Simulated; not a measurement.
# CdRh, LDA: a self-consistent calculation at fixed positions

Program: an electronic-structure code (development build), plane waves with its own PAW datasets. The cell is a known structure type with other elements put in, at an estimated volume. It was generated, and needn't be a real material.

## Input

Lengths are in Å, energies in eV and positions fractional. Keys for the starting density, mixing and convergence are left out.

```yaml
crystal:
  lattice:
    - [0.0, 2.48942649, 2.48942649]
    - [2.48942649, 0.0, 2.48942649]
    - [2.48942649, 2.48942649, 0.0]
  atoms:
    - { symbol: Cd, position: [0.0, 0.0, 0.0] }
    - { symbol: Rh, position: [0.5, 0.5, 0.5] }
kpoints:
  mp_grid: { grid: [6, 6, 6], shift: [0.0, 0.0, 0.0] }
magnetization:
  spin_polarized: false
scf:
  occupations: { method: fermi_dirac }
  lower_state_search: "off"
hamiltonian:
  pseudopotentials: { kind: paw }
  xc: lda
basis:
  ecutwfc: 420
```

## Result

- Free energy: -14395.1018 eV per cell, -7197.5509 eV per atom (its zero depends on the PAW datasets)
- Energy extrapolated to zero smearing: -14395.0664 eV per cell
- Valence electrons: 37
- k-points at the start of the run: 16
- Spin: not polarised

Electrons near each atom are the smooth valence density's integral over a sphere (radii in Å: Cd 1.40, Rh 1.40). The spheres may overlap, only waves up to 11 Å⁻¹ are summed, and the values aren't ionic charges.

| Atom | Electrons |
|---|---|
| Cd 1 | 19.41 |
| Rh 2 | 16.55 |

Long-wave Fourier components of the smooth valence density, as its integral over the cell times exp(-iG·r), in electrons:

| h k l | d, Å | Re | Im |
|---|---|---|---|
| 0 0 1 | 2.874 | 2.69 | 0.00 |
| 0 1 0 | 2.874 | 2.69 | 0.00 |
| 1 0 0 | 2.874 | 2.69 | 0.00 |
| 1 1 1 | 2.874 | 2.69 | 0.00 |
| 0 1 1 | 2.489 | 20.5 | 0.00 |
| 1 0 1 | 2.489 | 20.5 | 0.00 |
| 1 1 0 | 2.489 | 20.5 | 0.00 |
| 0 1 -1 | 1.760 | 13.1 | 0.00 |
| 1 0 -1 | 1.760 | 13.1 | 0.00 |
| 1 1 2 | 1.760 | 13.1 | 0.00 |
| 1 2 1 | 1.760 | 13.1 | 0.00 |
| 1 -1 0 | 1.760 | 13.1 | 0.00 |
| 2 1 1 | 1.760 | 13.1 | 0.00 |
| 0 1 2 | 1.501 | 2.03 | 0.00 |

This state isn't known to be the ground state.
